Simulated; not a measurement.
# Ir2B2Sm, PBE: a self-consistent calculation at fixed positions

Program: an electronic-structure code (development build), plane waves with its own PAW datasets. The cell is a known structure type with other elements put in, then strained and with its atoms displaced. It was generated, and needn't be a real material.

## Input

Lengths are in Å, energies in eV and positions fractional. Keys for the starting density, mixing and convergence are left out.

```yaml
crystal:
  lattice:
    - [-0.112569, 3.787321, 0.074104]
    - [3.768391, -0.112569, -0.075028]
    - [1.92039, 1.746037, -4.700342]
  atoms:
    - { symbol: Ir, position: [0.783826, 0.234155, 0.504838], spin: 1.0 }
    - { symbol: Ir, position: [0.251317, 0.730147, 0.482673], spin: 1.0 }
    - { symbol: B, position: [0.374125, 0.399092, 0.271722] }
    - { symbol: B, position: [0.628987, 0.606001, 0.788874] }
    - { symbol: Sm, position: [0.002269, 0.977635, 0.006463], spin: -5.0 }
kpoints:
  mp_grid: { grid: [5, 5, 4], shift: [0.0, 0.5, 0.5] }
magnetization:
  spin_polarized: true
scf:
  occupations: { method: cold, width: 0.0277 }
hamiltonian:
  pseudopotentials: { kind: paw }
  xc: pbe
basis:
  ecutwfc: 420
```

## Result

- Free energy: -32428.2069 eV per cell, -6485.6414 eV per atom (its zero depends on the PAW datasets)
- Energy extrapolated to zero smearing: -32428.2069 eV per cell
- Valence electrons: 56
- k-points at the start of the run: 50
- Spin: collinear
- Total spin moment of the cell: about -5.5 μB

Electrons near each atom are the smooth valence density's integral over a sphere (radii in Å: Ir 1.40, B 1.15, Sm 1.40). The spheres may overlap, only waves up to 11 Å⁻¹ are summed, and the values aren't ionic charges. The spin moments are the program's own, from other spheres that don't overlap.

| Atom | Electrons | Spin moment, μB |
|---|---|---|
| Ir 1 | 16.46 | 0.04 |
| Ir 2 | 16.52 | 0.04 |
| B 3 | 3.23 | 0.00 |
| B 4 | 2.73 | -0.01 |
| Sm 5 | 13.95 | -5.28 |

Long-wave Fourier components of the smooth valence density, as its integral over the cell times exp(-iG·r), in electrons:

| h k l | d, Å | Re | Im |
|---|---|---|---|
| 0 0 1 | 4.695 | -14.6 | -1.62 |
| 1 0 0 | 3.553 | 10.1 | -0.38 |
| 0 1 1 | 3.538 | 9.78 | 1.76 |
| 1 0 1 | 3.462 | 3.57 | 0.25 |
| 0 1 0 | 3.447 | 6.86 | 1.40 |
| 1 -1 0 | 2.748 | -7.42 | 2.84 |
| 1 1 1 | 2.592 | -7.18 | -0.55 |
| 1 0 -1 | 2.456 | 7.66 | 0.47 |
| 0 1 2 | 2.452 | 5.76 | -0.55 |
| 1 -1 -1 | 2.430 | 21.6 | -4.85 |
| 1 0 2 | 2.368 | 11.1 | -1.11 |
| 0 1 -1 | 2.362 | 6.54 | 1.26 |
| 0 0 2 | 2.347 | 19.4 | 1.28 |
| 1 -1 1 | 2.317 | 20.7 | -3.98 |

This state isn't known to be the ground state. An open f shell has many self-consistent states, and a run often ends in a higher one.
